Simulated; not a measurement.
# W2Fe2O8, a composed functional: a self-consistent calculation at fixed positions

Program: an electronic-structure code (development build), plane waves with its own PAW datasets. The cell matches entry 1567215 of the Crystallography Open Database, at 1.001 times its volume per atom.

## Input

Lengths are in Å, energies in eV and positions fractional. Keys for the starting density, mixing and convergence are left out.

```yaml
crystal:
  lattice:
    - [4.73706536, 0.0, 0.0]
    - [0.0, 5.74360535, 0.0]
    - [-0.00698271, 0.0, 4.99391488]
  atoms:
    - { symbol: W, position: [0.0, 0.16416, 0.25] }
    - { symbol: W, position: [0.0, 0.83584, 0.75] }
    - { symbol: Fe, position: [0.5, 0.32319, 0.75] }
    - { symbol: Fe, position: [0.5, 0.67681, 0.25] }
    - { symbol: O, position: [0.2167, 0.39683, 0.5833] }
    - { symbol: O, position: [0.7833, 0.39683, 0.9167] }
    - { symbol: O, position: [0.7833, 0.60317, 0.4167] }
    - { symbol: O, position: [0.2167, 0.60317, 0.0833] }
    - { symbol: O, position: [0.2583, 0.22504, 0.09] }
    - { symbol: O, position: [0.7417, 0.22504, 0.41] }
    - { symbol: O, position: [0.7417, 0.77496, 0.91] }
    - { symbol: O, position: [0.2583, 0.77496, 0.59] }
kpoints:
  mp_grid: { grid: [4, 3, 4], shift: [0.5, 0.0, 0.5] }
magnetization:
  spin_polarized: false
scf:
  occupations: { method: fermi_dirac, width: 0.0339 }
  lower_state_search: "off"
hamiltonian:
  pseudopotentials: { kind: paw }
  xc: { exchange: { b88: 0.46, rpw86: 0.54 }, correlation: lda }
basis:
  ecutwfc: 420
```

## Result

- Free energy: -34710.2454 eV per cell, -2892.5205 eV per atom (its zero depends on the PAW datasets)
- Energy extrapolated to zero smearing: -34710.2291 eV per cell
- Valence electrons: 108
- k-points at the start of the run: 16
- Spin: not polarised

Electrons near each atom are the smooth valence density's integral over a sphere (radii in Å: W 1.40, Fe 1.40, O 0.95). The spheres may overlap, only waves up to 11 Å⁻¹ are summed, and the values aren't ionic charges.

| Atom | Electrons |
|---|---|
| W 1 | 15.39 |
| W 2 | 15.39 |
| Fe 3 | 17.32 |
| Fe 4 | 17.32 |
| O 5 | 5.71 |
| O 6 | 5.71 |
| O 7 | 5.71 |
| O 8 | 5.71 |
| O 9 | 6.28 |
| O 10 | 6.28 |
| O 11 | 6.28 |
| O 12 | 6.28 |

Long-wave Fourier components of the smooth valence density, as the integral over the cell of the density times exp(-iG·r), in electrons:

| h k l | d, Å | Re | Im |
|---|---|---|---|
| 0 1 0 | 5.744 | -15.3 | 0.00 |
| 1 0 0 | 4.737 | -3.21 | 0.00 |
| 0 1 1 | 3.769 | 2.74 | 0.00 |
| 0 1 -1 | 3.769 | -2.74 | 0.00 |
| 1 1 0 | 3.655 | 16.6 | 0.00 |
| 1 -1 0 | 3.655 | 16.6 | 0.00 |
| 1 1 -1 | 2.951 | 24.9 | 0.00 |
| 1 -1 -1 | 2.951 | -24.9 | 0.00 |
| 1 1 1 | 2.948 | -36.5 | 0.00 |
| 1 -1 1 | 2.948 | 36.5 | 0.00 |
| 0 2 0 | 2.872 | -31.7 | 0.00 |
| 0 0 2 | 2.497 | -17.5 | 0.00 |
| 0 2 1 | 2.490 | -36.4 | 0.00 |
| 0 2 -1 | 2.490 | 36.4 | 0.00 |

This state isn't known to be the ground state. Spin polarisation was switched off, and a magnetic state may lie much lower.
